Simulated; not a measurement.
# Mg2S6P2, PBE: a self-consistent calculation at fixed positions

Program: an electronic-structure code (development build), plane waves with its own PAW datasets. The cell is a known structure type with other elements put in, at an estimated volume. It was generated, and needn't be a real material.

## Input

Lengths are in Å, energies in eV and positions fractional. Keys for the starting density, mixing and convergence are left out.

```yaml
crystal:
  lattice:
    - [6.096276, 0.0, 0.0]
    - [-3.048138, 5.279533, 0.0]
    - [0.0, -3.519686, 6.407877]
  atoms:
    - { symbol: Mg, position: [0.16788, 0.33576, 0.50364] }
    - { symbol: Mg, position: [0.83212, 0.66424, 0.49636] }
    - { symbol: S, position: [0.41104, 0.15724, 0.24522] }
    - { symbol: S, position: [0.08798, 0.49902, 0.24522] }
    - { symbol: S, position: [0.7462, 0.83418, 0.24522] }
    - { symbol: S, position: [0.58896, 0.84276, 0.75478] }
    - { symbol: S, position: [0.91202, 0.50098, 0.75478] }
    - { symbol: S, position: [0.2538, 0.16582, 0.75478] }
    - { symbol: P, position: [0.44516, 0.89032, 0.33548] }
    - { symbol: P, position: [0.55484, 0.10968, 0.66452] }
kpoints:
  mp_grid: { grid: [4, 4, 3], shift: [0.0, 0.0, 0.0] }
magnetization:
  spin_polarized: false
scf:
  occupations: { method: fermi_dirac }
  lower_state_search: "off"
hamiltonian:
  pseudopotentials: { kind: paw }
  xc: pbe
basis:
  ecutwfc: 420
```

## Result

- Free energy: -10778.7400 eV per cell, -1077.8740 eV per atom (its zero depends on the PAW datasets)
- Energy extrapolated to zero smearing: -10778.7400 eV per cell
- Valence electrons: 66
- k-points at the start of the run: 26
- Spin: not polarised

Electrons near each atom are the smooth valence density's integral over a sphere (radii in Å: Mg 1.40, S 1.32, P 1.39). The spheres may overlap, only waves up to 11 Å⁻¹ are summed, and the values aren't ionic charges.

| Atom | Electrons |
|---|---|
| Mg 1 | 8.99 |
| Mg 2 | 8.99 |
| S 3 | 5.41 |
| S 4 | 5.41 |
| S 5 | 5.41 |
| S 6 | 5.41 |
| S 7 | 5.41 |
| S 8 | 5.41 |
| P 9 | 5.39 |
| P 10 | 5.39 |

Long-wave Fourier components of the smooth valence density, as the integral over the cell of the density times exp(-iG·r), in electrons:

| h k l | d, Å | Re | Im |
|---|---|---|---|
| 0 0 1 | 6.408 | -20.9 | 0.00 |
| 0 1 -1 | 5.091 | 1.91 | 0.00 |
| 1 0 0 | 5.091 | 1.91 | 0.00 |
| 1 -1 0 | 5.091 | 1.91 | 0.00 |
| 1 0 -1 | 4.627 | -3.24 | 0.00 |
| 1 -1 1 | 4.627 | -3.24 | 0.00 |
| 0 1 0 | 4.627 | -3.24 | 0.00 |
| 0 1 -2 | 3.554 | -6.60 | 0.00 |
| 1 0 1 | 3.554 | -6.60 | 0.00 |
| 1 -1 -1 | 3.554 | -6.60 | 0.00 |
| 0 0 2 | 3.204 | -4.39 | 0.00 |
| 1 0 -2 | 3.108 | 8.23 | 0.00 |
| 1 -1 2 | 3.108 | 8.23 | 0.00 |
| 0 1 1 | 3.108 | 8.23 | 0.00 |

This state isn't known to be the ground state.
